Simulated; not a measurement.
# Nb4Ni4Ge4, a composed functional: a self-consistent calculation at fixed positions

Program: an electronic-structure code (development build), plane waves with its own PAW datasets. The cell is strained, with displaced atoms. It was generated, and needn't be a real material.

## Input

Lengths are in Å, energies in eV and positions fractional. Keys for the starting density, mixing and convergence are left out.

```yaml
crystal:
  lattice:
    - [6.427003, -0.004316, 0.006698]
    - [-0.002577, 3.799177, 0.057555]
    - [0.00766, 0.110223, 6.954191]
  atoms:
    - { symbol: Nb, position: [0.02122, 0.24782, 0.68822] }
    - { symbol: Nb, position: [0.487594, 0.705134, 0.209824] }
    - { symbol: Nb, position: [0.524995, 0.177682, 0.814074] }
    - { symbol: Nb, position: [0.014887, 0.726336, 0.33975] }
    - { symbol: Ni, position: [0.151949, 0.339336, 0.043682] }
    - { symbol: Ni, position: [0.355846, 0.778953, 0.556375] }
    - { symbol: Ni, position: [0.663669, 0.252082, 0.399831] }
    - { symbol: Ni, position: [0.847966, 0.678042, 0.950365] }
    - { symbol: Ge, position: [0.285312, 0.269584, 0.383672] }
    - { symbol: Ge, position: [0.203777, 0.736025, 0.875096] }
    - { symbol: Ge, position: [0.758274, 0.318785, 0.127728] }
    - { symbol: Ge, position: [0.704328, 0.679768, 0.656533] }
kpoints:
  mp_grid: { grid: [3, 5, 3], shift: [0.0, 0.0, 0.0] }
magnetization:
  spin_polarized: false
scf:
  occupations: { method: fermi_dirac }
  lower_state_search: "off"
hamiltonian:
  pseudopotentials: { kind: paw }
  xc: { exchange: { rpbe: 0.73, slater: 0.27 }, correlation: lyp }
basis:
  ecutwfc: 420
```

## Result

- Free energy: -58394.6533 eV per cell, -4866.2211 eV per atom (its zero depends on the PAW datasets)
- Energy extrapolated to zero smearing: -58394.5385 eV per cell
- Valence electrons: 180
- k-points at the start of the run: 23
- Spin: not polarised

Electrons near each atom are the smooth valence density's integral over a sphere (radii in Å: Nb 1.40, Ni 1.38, Ge 1.40). The spheres may overlap, only waves up to 11 Å⁻¹ are summed, and the values aren't ionic charges.

| Atom | Electrons |
|---|---|
| Nb 1 | 11.46 |
| Nb 2 | 11.58 |
| Nb 3 | 11.48 |
| Nb 4 | 11.36 |
| Ni 5 | 18.43 |
| Ni 6 | 18.26 |
| Ni 7 | 18.36 |
| Ni 8 | 18.58 |
| Ge 9 | 13.81 |
| Ge 10 | 14.08 |
| Ge 11 | 14.49 |
| Ge 12 | 13.64 |

Long-wave Fourier components of the smooth valence density, as the integral over the cell of the density times exp(-iG·r), in electrons:

| h k l | d, Å | Re | Im |
|---|---|---|---|
| 0 0 1 | 6.952 | 1.12 | -1.17 |
| 1 0 0 | 6.427 | -1.70 | -0.16 |
| 1 0 1 | 4.724 | 27.5 | 8.49 |
| 1 0 -1 | 4.714 | 22.5 | 0.51 |
| 0 1 0 | 3.798 | -23.5 | 0.98 |
| 0 0 2 | 3.476 | 15.2 | 9.57 |
| 0 1 1 | 3.377 | -36.9 | 7.32 |
| 0 1 -1 | 3.290 | 7.97 | -6.80 |
| 1 -1 0 | 3.272 | -15.1 | -7.27 |
| 1 1 0 | 3.268 | -6.12 | -6.09 |
| 2 0 0 | 3.213 | -27.1 | -8.91 |
| 1 0 2 | 3.060 | 14.1 | -7.69 |
| 1 0 -2 | 3.055 | 2.85 | -11.3 |
| 1 -1 -1 | 2.990 | 5.99 | -3.17 |

This state isn't known to be the ground state. Spin polarisation was switched off, and a magnetic state may lie much lower.
